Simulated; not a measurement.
# TiNaO2, LDA: a self-consistent calculation at fixed positions

Program: an electronic-structure code (development build), plane waves with its own PAW datasets. The cell is a known structure type with other elements put in, at an estimated volume. It was generated, and needn't be a real material.

## Input

Lengths are in Å, energies in eV and positions fractional. Keys for the starting density, mixing and convergence are left out.

```yaml
crystal:
  lattice:
    - [1.52035112, 2.63332502, 0.0]
    - [-1.52035112, 2.63332502, 0.0]
    - [0.0, -1.75554668, 5.53825153]
  atoms:
    - { symbol: Ti, position: [0.5, 0.5, 0.5], spin: 1, spin_axis: [1.0, 0.0, 0.0] }
    - { symbol: Na, position: [0.0, 0.0, 0.0] }
    - { symbol: O, position: [0.235, 0.235, 0.705] }
    - { symbol: O, position: [0.765, 0.765, 0.295] }
kpoints:
  mp_grid: { grid: [7, 7, 3], shift: [0.0, 0.0, 0.5] }
magnetization:
  noncollinear: true
  spin_orbit: false
  spin_spiral: { q: [-0.219, 0.2, 0.398] }
scf:
  occupations: { method: fermi_dirac }
hamiltonian:
  pseudopotentials: { kind: paw }
  xc: lda
basis:
  ecutwfc: 420
```

## Result

- Free energy: -5032.6332 eV per cell, -1258.1583 eV per atom (its zero depends on the PAW datasets)
- Energy extrapolated to zero smearing: -5032.5950 eV per cell
- Valence electrons: 33
- k-points at the start of the run: 74
- Spin: spinor wavefunctions, with every site's spin moment under 0.01 μB

Electrons near each atom are the smooth valence density's integral over a sphere (radii in Å: Ti 1.40, Na 1.40, O 0.95). The spheres may overlap, only waves up to 11 Å⁻¹ are summed, and the values aren't ionic charges.

| Atom | Electrons |
|---|---|
| Ti 1 | 11.41 |
| Na 2 | 8.50 |
| O 3 | 5.67 |
| O 4 | 5.67 |

Long-wave Fourier components of the smooth valence density, as its integral over the cell times exp(-iG·r), in electrons:

| h k l | d, Å | Re | Im |
|---|---|---|---|
| 0 0 1 | 5.538 | -5.13 | 0.00 |
| 0 0 2 | 2.769 | 5.97 | 0.00 |
| 0 1 0 | 2.601 | 0.59 | 0.00 |
| 1 0 0 | 2.601 | 0.59 | 0.00 |
| 1 1 -1 | 2.601 | 0.59 | 0.00 |
| 1 1 0 | 2.510 | 4.68 | 0.00 |
| 0 1 -1 | 2.510 | 4.68 | 0.00 |
| 1 0 -1 | 2.510 | 4.68 | 0.00 |
| 0 1 1 | 2.224 | 17.6 | 0.00 |
| 1 0 1 | 2.224 | 17.6 | 0.00 |
| 1 1 -2 | 2.224 | 17.6 | 0.00 |
| 0 1 -2 | 2.064 | 3.25 | 0.00 |
| 1 0 -2 | 2.064 | 3.25 | 0.00 |
| 1 1 1 | 2.064 | 3.25 | 0.00 |

This state isn't known to be the ground state.
